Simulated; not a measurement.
# WC, BLYP: a self-consistent calculation at fixed positions

Program: an electronic-structure code (development build), plane waves with its own PAW datasets. The cell matches entry 2102295 of the Crystallography Open Database, at 0.962 times its volume per atom.

## Input

Lengths are in Å, energies in eV and positions fractional. Keys for the starting density, mixing and convergence are left out.

```yaml
crystal:
  lattice:
    - [2.86124296, 0.0, 0.0]
    - [-1.43062148, 2.47791103, 0.0]
    - [0.0, 0.0, 2.79253522]
  atoms:
    - { symbol: W, position: [0.0, 0.0, 0.0] }
    - { symbol: C, position: [0.66667, 0.33333, 0.5] }
kpoints:
  mp_grid: { grid: [7, 7, 6], shift: [0.0, 0.0, 0.0] }
magnetization:
  spin_polarized: false
scf:
  occupations: { method: fermi_dirac, width: 0.0283 }
  lower_state_search: "off"
hamiltonian:
  pseudopotentials: { kind: paw }
  xc: blyp
basis:
  ecutwfc: 420
```

## Result

- Free energy: -10660.5767 eV per cell, -5330.2883 eV per atom (its zero depends on the PAW datasets)
- Energy extrapolated to zero smearing: -10660.5759 eV per cell
- Valence electrons: 18
- k-points at the start of the run: 32
- Spin: not polarised

Electrons near each atom are the smooth valence density's integral over a sphere (radii in Å: W 1.40, C 1.06). The spheres may overlap, only waves up to 11 Å⁻¹ are summed, and the values aren't ionic charges.

| Atom | Electrons |
|---|---|
| W 1 | 13.19 |
| C 2 | 4.24 |

Long-wave Fourier components of the smooth valence density, as its integral over the cell times exp(-iG·r), in electrons:

| h k l | d, Å | Re | Im |
|---|---|---|---|
| 0 0 1 | 2.792 | 4.52 | 0.00 |
| 0 1 0 | 2.478 | 4.75 | -1.63 |
| 1 0 0 | 2.478 | 4.75 | 1.63 |
| 1 -1 0 | 2.478 | 4.75 | -1.63 |
| 0 1 1 | 1.853 | 3.81 | 0.94 |
| 0 1 -1 | 1.853 | 3.81 | 0.94 |
| 1 0 1 | 1.853 | 3.81 | -0.94 |
| 1 0 -1 | 1.853 | 3.81 | -0.94 |
| 1 -1 1 | 1.853 | 3.81 | 0.94 |
| 1 -1 -1 | 1.853 | 3.81 | 0.94 |
| 1 1 0 | 1.431 | 1.95 | 0.00 |
| 1 -2 0 | 1.431 | 1.95 | 0.00 |
| 2 -1 0 | 1.431 | 1.95 | 0.00 |
| 0 0 2 | 1.396 | 1.76 | 0.00 |

This state isn't known to be the ground state.
